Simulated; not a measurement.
# Lu4Si4Mn4, PBE: a self-consistent calculation at fixed positions

Program: an electronic-structure code (development build), plane waves with its own PAW datasets. The cell is strained, with displaced atoms. It was generated, and needn't be a real material.

## Input

Lengths are in Å, energies in eV and positions fractional. Keys for the starting density, mixing and convergence are left out.

```yaml
crystal:
  lattice:
    - [6.815803, -0.008277, 0.011171]
    - [-0.004809, 3.94386, 0.016004]
    - [0.012841, 0.031665, 7.816421]
  atoms:
    - { symbol: Lu, position: [0.034309, 0.209475, 0.713498] }
    - { symbol: Lu, position: [0.45736, 0.768794, 0.187739] }
    - { symbol: Lu, position: [0.531926, 0.243823, 0.813779] }
    - { symbol: Lu, position: [0.982217, 0.776732, 0.313817] }
    - { symbol: Si, position: [0.25008, 0.229733, 0.390483] }
    - { symbol: Si, position: [0.20454, 0.776645, 0.869453] }
    - { symbol: Si, position: [0.777866, 0.258664, 0.126637] }
    - { symbol: Si, position: [0.735889, 0.666015, 0.607162] }
    - { symbol: Mn, position: [0.164016, 0.250528, 0.034486] }
    - { symbol: Mn, position: [0.318729, 0.747548, 0.57448] }
    - { symbol: Mn, position: [0.643871, 0.261604, 0.436354] }
    - { symbol: Mn, position: [0.857786, 0.758356, 0.924615] }
kpoints:
  mp_grid: { grid: [3, 5, 3], shift: [0.5, 0.5, 0.0] }
magnetization:
  spin_polarized: false
scf:
  occupations: { method: fermi_dirac }
  lower_state_search: "off"
hamiltonian:
  pseudopotentials: { kind: paw }
  xc: pbe
basis:
  ecutwfc: 420
```

## Result

- Free energy: -77070.8655 eV per cell, -6422.5721 eV per atom (its zero depends on the PAW datasets)
- Energy extrapolated to zero smearing: -77070.5495 eV per cell
- Valence electrons: 176
- k-points at the start of the run: 23
- Spin: not polarised

Electrons near each atom are the smooth valence density's integral over a sphere (radii in Å: Lu 1.40, Si 1.40, Mn 1.40). The spheres may overlap, only waves up to 11 Å⁻¹ are summed, and the values aren't ionic charges.

| Atom | Electrons |
|---|---|
| Lu 1 | 23.25 |
| Lu 2 | 22.91 |
| Lu 3 | 22.94 |
| Lu 4 | 23.00 |
| Si 5 | 3.54 |
| Si 6 | 3.93 |
| Si 7 | 3.42 |
| Si 8 | 3.58 |
| Mn 9 | 14.66 |
| Mn 10 | 14.55 |
| Mn 11 | 14.56 |
| Mn 12 | 14.58 |

Long-wave Fourier components of the smooth valence density, as the integral over the cell of the density times exp(-iG·r), in electrons:

| h k l | d, Å | Re | Im |
|---|---|---|---|
| 0 0 1 | 7.816 | 3.75 | 5.49 |
| 1 0 0 | 6.816 | 3.27 | -6.58 |
| 1 0 1 | 5.145 | -1.80 | 2.57 |
| 1 0 -1 | 5.129 | -2.24 | -4.73 |
| 0 1 0 | 3.944 | 10.4 | -0.11 |
| 0 0 2 | 3.908 | -24.9 | 9.40 |
| 0 1 1 | 3.533 | 48.6 | -3.40 |
| 0 1 -1 | 3.510 | -46.6 | -4.38 |
| 1 -1 0 | 3.417 | 2.51 | -7.08 |
| 1 1 0 | 3.410 | 9.34 | 2.07 |
| 2 0 0 | 3.408 | 44.1 | -3.38 |
| 1 0 2 | 3.395 | -31.1 | 6.75 |
| 1 0 -2 | 3.385 | 26.9 | -7.56 |
| 1 -1 -1 | 3.137 | 21.5 | -1.07 |

This state isn't known to be the ground state. Spin polarisation was switched off, and a magnetic state may lie much lower.
